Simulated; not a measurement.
# Be5Au, r2SCAN: a self-consistent calculation at fixed positions

Program: an electronic-structure code (development build), plane waves with its own PAW datasets. The cell matches entry 1510596 of the Crystallography Open Database, at 1.034 times its volume per atom.

## Input

Lengths are in Å, energies in eV and positions fractional. Keys for the starting density, mixing and convergence are left out.

```yaml
crystal:
  lattice:
    - [0.0, 3.083082, 3.083082]
    - [3.083082, 0.0, 3.083082]
    - [3.083082, 3.083082, 0.0]
  atoms:
    - { symbol: Be, position: [0.625, 0.625, 0.625] }
    - { symbol: Be, position: [0.125, 0.625, 0.625] }
    - { symbol: Be, position: [0.625, 0.625, 0.125] }
    - { symbol: Be, position: [0.625, 0.125, 0.625] }
    - { symbol: Au, position: [0.0, 0.0, 0.0] }
    - { symbol: Be, position: [0.25, 0.25, 0.25] }
kpoints:
  mp_grid: { grid: [5, 5, 5], shift: [0.0, 0.0, 0.0] }
magnetization:
  spin_polarized: false
scf:
  occupations: { method: fermi_dirac }
  lower_state_search: "off"
hamiltonian:
  pseudopotentials: { kind: paw }
  xc: r2scan
basis:
  ecutwfc: 500
```

## Result

- Free energy: -13630.7303 eV per cell, -2271.7884 eV per atom (its zero depends on the PAW datasets)
- Energy extrapolated to zero smearing: -13630.7103 eV per cell
- Valence electrons: 29
- k-points at the start of the run: 10
- Spin: not polarised

Electrons near each atom are the smooth valence density's integral over a sphere (radii in Å: Be 1.31, Au 1.40). The spheres may overlap, only waves up to 11 Å⁻¹ are summed, and the values aren't ionic charges.

| Atom | Electrons |
|---|---|
| Be 1 | 2.32 |
| Be 2 | 2.32 |
| Be 3 | 2.32 |
| Be 4 | 2.32 |
| Au 5 | 18.13 |
| Be 6 | 1.78 |

Long-wave Fourier components of the smooth valence density, as its integral over the cell times exp(-iG·r), in electrons:

| h k l | d, Å | Re | Im |
|---|---|---|---|
| 0 0 1 | 3.560 | 12.1 | 0.47 |
| 0 1 0 | 3.560 | 12.1 | 0.47 |
| 1 0 0 | 3.560 | 12.1 | 0.47 |
| 1 1 1 | 3.560 | 12.1 | -0.47 |
| 0 1 1 | 3.083 | 11.4 | 0.00 |
| 1 0 1 | 3.083 | 11.4 | 0.00 |
| 1 1 0 | 3.083 | 11.4 | 0.00 |
| 0 1 -1 | 2.180 | 8.21 | 0.00 |
| 1 0 -1 | 2.180 | 8.21 | 0.00 |
| 1 1 2 | 2.180 | 8.21 | 0.00 |
| 1 2 1 | 2.180 | 8.21 | 0.00 |
| 1 -1 0 | 2.180 | 8.21 | 0.00 |
| 2 1 1 | 2.180 | 8.21 | 0.00 |
| 0 1 2 | 1.859 | 6.04 | -0.11 |

This state isn't known to be the ground state.
